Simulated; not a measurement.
# Tl2Na2As4K4, PBE: a self-consistent calculation at fixed positions

Program: an electronic-structure code (development build), plane waves with its own PAW datasets. The cell is a known structure type with other elements put in, then strained and with its atoms displaced. It was generated, and needn't be a real material.

## Input

Lengths are in Å, energies in eV and positions fractional. Keys for the starting density, mixing and convergence are left out.

```yaml
crystal:
  lattice:
    - [0.069444, -0.008924, 6.850555]
    - [7.057084, -0.166394, 0.071129]
    - [3.310835, 7.615133, -3.399765]
  atoms:
    - { symbol: Tl, position: [0.746975, 0.508257, 0.989794] }
    - { symbol: Tl, position: [0.246519, 0.491084, 0.999915] }
    - { symbol: Na, position: [0.238579, 0.0004, 0.987929] }
    - { symbol: Na, position: [0.745198, 0.979764, 0.015293] }
    - { symbol: As, position: [0.598637, 0.604913, 0.175661] }
    - { symbol: As, position: [0.391355, 0.390247, 0.8127] }
    - { symbol: As, position: [0.91088, 0.806268, 0.809582] }
    - { symbol: As, position: [0.09089, 0.221753, 0.168887] }
    - { symbol: K, position: [0.81581, 0.419276, 0.658357] }
    - { symbol: K, position: [0.193919, 0.56402, 0.363331] }
    - { symbol: K, position: [0.688345, 0.056898, 0.357141] }
    - { symbol: K, position: [0.335281, 0.909922, 0.651186] }
kpoints:
  mp_grid: { grid: [3, 3, 3], shift: [0.5, 0.0, 0.0] }
magnetization:
  spin_polarized: false
scf:
  occupations: { method: fermi_dirac }
  lower_state_search: "off"
hamiltonian:
  pseudopotentials: { kind: paw }
  xc: pbe
basis:
  ecutwfc: 420
```

## Result

- Free energy: -51439.8788 eV per cell, -4286.6566 eV per atom (its zero depends on the PAW datasets)
- Energy extrapolated to zero smearing: -51439.8761 eV per cell
- Valence electrons: 140
- k-points at the start of the run: 14
- Spin: not polarised

Electrons near each atom are the smooth valence density's integral over a sphere (radii in Å: Tl 1.40, Na 1.40, As 1.40, K 1.40). The spheres may overlap, only waves up to 11 Å⁻¹ are summed, and the values aren't ionic charges.

| Atom | Electrons |
|---|---|
| Tl 1 | 11.49 |
| Tl 2 | 11.53 |
| Na 3 | 8.30 |
| Na 4 | 8.29 |
| As 5 | 14.11 |
| As 6 | 14.10 |
| As 7 | 14.03 |
| As 8 | 14.12 |
| K 9 | 7.83 |
| K 10 | 7.82 |
| K 11 | 7.82 |
| K 12 | 7.82 |

Long-wave Fourier components of the smooth valence density, as its integral over the cell times exp(-iG·r), in electrons:

| h k l | d, Å | Re | Im |
|---|---|---|---|
| 0 0 1 | 7.687 | 44.7 | 2.78 |
| 0 1 0 | 6.527 | -20.3 | 0.71 |
| 0 1 1 | 6.297 | -19.9 | -0.37 |
| 1 0 -1 | 6.261 | -0.32 | -1.04 |
| 1 0 0 | 6.252 | 0.69 | -0.45 |
| 1 1 0 | 4.963 | -2.18 | 0.91 |
| 1 -1 -1 | 4.864 | 1.79 | -0.32 |
| 0 1 -1 | 4.242 | -1.25 | -1.65 |
| 1 1 -1 | 4.237 | 17.5 | -4.46 |
| 1 -1 0 | 4.170 | 25.0 | 4.47 |
| 1 0 -2 | 4.107 | -2.52 | -1.46 |
| 1 1 1 | 4.105 | -22.9 | -1.31 |
| 1 0 1 | 4.100 | 3.48 | 0.17 |
| 0 1 2 | 4.055 | -1.05 | 0.76 |

This state isn't known to be the ground state.
